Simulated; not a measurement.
# CaTl, RPBE: a self-consistent calculation at fixed positions

Program: an electronic-structure code (development build), plane waves with its own PAW datasets. The cell matches entry 9008809 of the Crystallography Open Database, at 1.041 times its volume per atom.

## Input

Lengths are in Å, energies in eV and positions fractional. Keys for the starting density, mixing and convergence are left out.

```yaml
crystal:
  lattice:
    - [3.8990752, 0.0, 0.0]
    - [0.0, 3.8990752, 0.0]
    - [0.0, 0.0, 3.8990752]
  atoms:
    - { symbol: Ca, position: [0.0, 0.0, 0.0] }
    - { symbol: Tl, position: [0.5, 0.5, 0.5] }
kpoints:
  mp_grid: { grid: [5, 5, 5], shift: [0.5, 0.5, 0.5] }
magnetization:
  spin_polarized: false
scf:
  occupations: { method: fermi_dirac }
  lower_state_search: "off"
hamiltonian:
  pseudopotentials: { kind: paw }
  xc: rpbe
basis:
  ecutwfc: 420
```

## Result

- Free energy: -13281.1231 eV per cell, -6640.5616 eV per atom (its zero depends on the PAW datasets)
- Energy extrapolated to zero smearing: -13281.0994 eV per cell
- Valence electrons: 23
- k-points at the start of the run: 10
- Spin: not polarised

Electrons near each atom are the smooth valence density's integral over a sphere (radii in Å: Ca 1.40, Tl 1.40). The spheres may overlap, only waves up to 11 Å⁻¹ are summed, and the values aren't ionic charges.

| Atom | Electrons |
|---|---|
| Ca 1 | 8.40 |
| Tl 2 | 11.33 |

Long-wave Fourier components of the smooth valence density, as its integral over the cell times exp(-iG·r), in electrons:

| h k l | d, Å | Re | Im |
|---|---|---|---|
| 0 0 1 | 3.899 | -2.06 | 0.00 |
| 0 1 0 | 3.899 | -2.06 | 0.00 |
| 1 0 0 | 3.899 | -2.06 | 0.00 |
| 0 1 1 | 2.757 | 11.4 | 0.00 |
| 0 1 -1 | 2.757 | 11.4 | 0.00 |
| 1 0 1 | 2.757 | 11.4 | 0.00 |
| 1 0 -1 | 2.757 | 11.4 | 0.00 |
| 1 1 0 | 2.757 | 11.4 | 0.00 |
| 1 -1 0 | 2.757 | 11.4 | 0.00 |
| 1 1 1 | 2.251 | -0.35 | 0.00 |
| 1 1 -1 | 2.251 | -0.35 | 0.00 |
| 1 -1 1 | 2.251 | -0.35 | 0.00 |
| 1 -1 -1 | 2.251 | -0.35 | 0.00 |
| 0 0 2 | 1.950 | 7.08 | 0.00 |

This state isn't known to be the ground state.
